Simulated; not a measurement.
# S2TlCo2, PBE: a self-consistent calculation at fixed positions

Program: an electronic-structure code (development build), plane waves with its own PAW datasets. The cell matches entry 1524706 of the Crystallography Open Database, at 1.042 times its volume per atom.

## Input

Lengths are in Å, energies in eV and positions fractional. Keys for the starting density, mixing and convergence are left out.

```yaml
crystal:
  lattice:
    - [0.0, 3.793058, 0.0]
    - [3.793058, 0.0, 0.0]
    - [1.896529, 1.896529, -6.568145]
  atoms:
    - { symbol: S, position: [0.3474, 0.3474, 0.3052] }
    - { symbol: S, position: [0.6526, 0.6526, 0.6948] }
    - { symbol: Tl, position: [0.0, 0.0, 0.0] }
    - { symbol: Co, position: [0.75, 0.25, 0.5] }
    - { symbol: Co, position: [0.25, 0.75, 0.5] }
kpoints:
  mp_grid: { grid: [5, 5, 3], shift: [0.0, 0.0, 0.0] }
magnetization:
  spin_polarized: false
scf:
  occupations: { method: fermi_dirac }
  lower_state_search: "off"
hamiltonian:
  pseudopotentials: { kind: paw }
  xc: pbe
basis:
  ecutwfc: 420
```

## Result

- Free energy: -23502.1096 eV per cell, -4700.4219 eV per atom (its zero depends on the PAW datasets)
- Energy extrapolated to zero smearing: -23501.9968 eV per cell
- Valence electrons: 59
- k-points at the start of the run: 24
- Spin: not polarised

Electrons near each atom are the smooth valence density's integral over a sphere (radii in Å: S 1.32, Tl 1.40, Co 1.39). The spheres may overlap, only waves up to 11 Å⁻¹ are summed, and the values aren't ionic charges.

| Atom | Electrons |
|---|---|
| S 1 | 5.44 |
| S 2 | 5.44 |
| Tl 3 | 11.17 |
| Co 4 | 16.95 |
| Co 5 | 16.95 |

Long-wave Fourier components of the smooth valence density, as its integral over the cell times exp(-iG·r), in electrons:

| h k l | d, Å | Re | Im |
|---|---|---|---|
| 0 0 1 | 6.568 | -23.9 | 0.00 |
| 0 1 0 | 3.644 | 4.32 | 0.00 |
| 0 1 1 | 3.644 | 4.32 | 0.00 |
| 1 0 0 | 3.644 | 4.32 | 0.00 |
| 1 0 1 | 3.644 | 4.32 | 0.00 |
| 0 0 2 | 3.284 | 29.2 | 0.00 |
| 0 1 2 | 2.867 | 11.1 | 0.00 |
| 0 1 -1 | 2.867 | 11.1 | 0.00 |
| 1 0 2 | 2.867 | 11.1 | 0.00 |
| 1 0 -1 | 2.867 | 11.1 | 0.00 |
| 1 1 1 | 2.682 | -13.4 | 0.00 |
| 1 -1 0 | 2.682 | -13.4 | 0.00 |
| 1 1 0 | 2.483 | 26.9 | 0.00 |
| 1 1 2 | 2.483 | 26.9 | 0.00 |

This state isn't known to be the ground state.
